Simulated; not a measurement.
# Pd4In4Tm4, PBE: a self-consistent calculation at fixed positions

Program: an electronic-structure code (development build), plane waves with its own PAW datasets. The cell is a known structure type with other elements put in, at an estimated volume. It was generated, and needn't be a real material.

## Input

Lengths are in Å, energies in eV and positions fractional. Keys for the starting density, mixing and convergence are left out.

```yaml
crystal:
  lattice:
    - [7.223318, 0.0, 0.0]
    - [0.0, 4.314275, 0.0]
    - [0.0, 0.0, 8.242933]
  atoms:
    - { symbol: Pd, position: [0.1417, 0.25, 0.0623] }
    - { symbol: Pd, position: [0.3583, 0.75, 0.5623] }
    - { symbol: Pd, position: [0.6417, 0.25, 0.4377] }
    - { symbol: Pd, position: [0.8583, 0.75, 0.9377] }
    - { symbol: In, position: [0.2717, 0.25, 0.3741] }
    - { symbol: In, position: [0.2283, 0.75, 0.8741] }
    - { symbol: In, position: [0.7717, 0.25, 0.1259] }
    - { symbol: In, position: [0.7283, 0.75, 0.6259] }
    - { symbol: Tm, position: [0.0348, 0.25, 0.6771] }
    - { symbol: Tm, position: [0.4652, 0.75, 0.1771] }
    - { symbol: Tm, position: [0.5348, 0.25, 0.8229] }
    - { symbol: Tm, position: [0.9652, 0.75, 0.3229] }
kpoints:
  mp_grid: { grid: [3, 4, 3], shift: [0.0, 0.0, 0.0] }
magnetization:
  spin_polarized: false
scf:
  occupations: { method: fermi_dirac }
  lower_state_search: "off"
hamiltonian:
  pseudopotentials: { kind: paw }
  xc: pbe
basis:
  ecutwfc: 420
```

## Result

- Free energy: -101935.4274 eV per cell, -8494.6190 eV per atom (its zero depends on the PAW datasets)
- Energy extrapolated to zero smearing: -101934.6576 eV per cell
- Valence electrons: 216
- k-points at the start of the run: 12
- Spin: not polarised

Electrons near each atom are the smooth valence density's integral over a sphere (radii in Å: Pd 1.40, In 1.40, Tm 1.40). The spheres may overlap, only waves up to 11 Å⁻¹ are summed, and the values aren't ionic charges.

| Atom | Electrons |
|---|---|
| Pd 1 | 17.30 |
| Pd 2 | 17.30 |
| Pd 3 | 17.30 |
| Pd 4 | 17.30 |
| In 5 | 11.74 |
| In 6 | 11.74 |
| In 7 | 11.74 |
| In 8 | 11.74 |
| Tm 9 | 20.90 |
| Tm 10 | 20.90 |
| Tm 11 | 20.90 |
| Tm 12 | 20.90 |

Long-wave Fourier components of the smooth valence density, as the integral over the cell of the density times exp(-iG·r), in electrons:

| h k l | d, Å | Re | Im |
|---|---|---|---|
| 1 0 1 | 5.433 | 6.05 | 0.00 |
| 1 0 -1 | 5.433 | 6.05 | 0.00 |
| 0 0 2 | 4.122 | -4.79 | 0.00 |
| 0 1 1 | 3.822 | 17.0 | 0.00 |
| 0 1 -1 | 3.822 | -17.0 | 0.00 |
| 2 0 0 | 3.612 | 18.0 | 0.00 |
| 1 0 2 | 3.580 | -6.38 | 0.00 |
| 1 0 -2 | 3.580 | 6.38 | 0.00 |
| 1 1 1 | 3.378 | -6.95 | 0.00 |
| 1 1 -1 | 3.378 | -6.95 | 0.00 |
| 1 -1 1 | 3.378 | 6.95 | 0.00 |
| 1 -1 -1 | 3.378 | 6.95 | 0.00 |
| 2 0 1 | 3.308 | 12.8 | 0.00 |
| 2 0 -1 | 3.308 | -12.8 | 0.00 |

This state isn't known to be the ground state. Spin polarisation was switched off, and a magnetic state may lie much lower.
